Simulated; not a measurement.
# W2O8Pb2, a composed functional: a self-consistent calculation at fixed positions

Program: an electronic-structure code (development build), plane waves with its own PAW datasets. The cell is strained, with displaced atoms. It was generated, and needn't be a real material. It carries a charge of -1 e.

## Input

Lengths are in Å, energies in eV and positions fractional. Keys for the starting density, mixing and convergence are left out.

```yaml
crystal:
  lattice:
    - [-0.115732, 5.594569, 0.083232]
    - [5.560586, -0.115732, -0.066653]
    - [2.795867, 2.647712, -6.142637]
  atoms:
    - { symbol: W, position: [0.372768, 0.121923, 0.748883] }
    - { symbol: W, position: [0.619571, 0.87902, 0.241806] }
    - { symbol: O, position: [0.792239, 0.619339, 0.211581] }
    - { symbol: O, position: [0.108647, 0.986541, 0.713962] }
    - { symbol: O, position: [0.503345, 0.171524, 0.222216] }
    - { symbol: O, position: [0.660501, 0.278822, 0.735341] }
    - { symbol: O, position: [0.214395, 0.397648, 0.782715] }
    - { symbol: O, position: [0.900155, 0.026184, 0.267868] }
    - { symbol: O, position: [0.52471, 0.834288, 0.762822] }
    - { symbol: O, position: [0.31392, 0.69747, 0.285989] }
    - { symbol: Pb, position: [0.882466, 0.633261, 0.75266] }
    - { symbol: Pb, position: [0.134501, 0.36909, 0.245225] }
kpoints:
  mp_grid: { grid: [4, 4, 3], shift: [0.0, 0.5, 0.5] }
magnetization:
  spin_polarized: false
scf:
  occupations: { method: fermi_dirac }
  lower_state_search: "off"
hamiltonian:
  pseudopotentials: { kind: paw }
  xc:
    exchange: { pbe: { weight: 1.0, kappa: 1.244, mu: 0.2409 } }
    correlation: pbe
total_charge: -1
basis:
  ecutwfc: 420
```

## Result

- Free energy: -49311.4510 eV per cell, -4109.2876 eV per atom (its zero depends on the PAW datasets)
- Energy extrapolated to zero smearing: -49311.3549 eV per cell
- Valence electrons: 105
- k-points at the start of the run: 24
- Spin: not polarised

Electrons near each atom are the smooth valence density's integral over a sphere (radii in Å: W 1.40, O 0.95, Pb 1.40). The spheres may overlap, only waves up to 11 Å⁻¹ are summed, and the values aren't ionic charges.

| Atom | Electrons |
|---|---|
| W 1 | 13.96 |
| W 2 | 13.93 |
| O 3 | 5.75 |
| O 4 | 5.85 |
| O 5 | 5.83 |
| O 6 | 5.82 |
| O 7 | 5.72 |
| O 8 | 5.77 |
| O 9 | 5.75 |
| O 10 | 5.79 |
| Pb 11 | 11.97 |
| Pb 12 | 11.98 |

Long-wave Fourier components of the smooth valence density, as the integral over the cell of the density times exp(-iG·r), in electrons:

| h k l | d, Å | Re | Im |
|---|---|---|---|
| 0 0 1 | 6.148 | 1.33 | 0.14 |
| 1 0 0 | 5.145 | -4.78 | -0.91 |
| 0 1 1 | 5.107 | 2.82 | -0.03 |
| 1 0 1 | 5.033 | 4.83 | 1.49 |
| 0 1 0 | 5.020 | 5.91 | -0.24 |
| 1 -1 0 | 4.024 | 0.15 | 0.46 |
| 1 1 1 | 3.862 | -1.44 | -0.40 |
| 1 -1 -1 | 3.426 | -28.5 | 0.08 |
| 1 0 -1 | 3.352 | -6.64 | 1.70 |
| 0 1 2 | 3.335 | -6.99 | -1.81 |
| 1 -1 1 | 3.310 | 28.4 | -0.03 |
| 1 1 0 | 3.276 | -27.2 | 2.63 |
| 1 1 2 | 3.264 | 25.6 | -0.35 |
| 0 1 -1 | 3.263 | -6.73 | -1.03 |

This state isn't known to be the ground state.
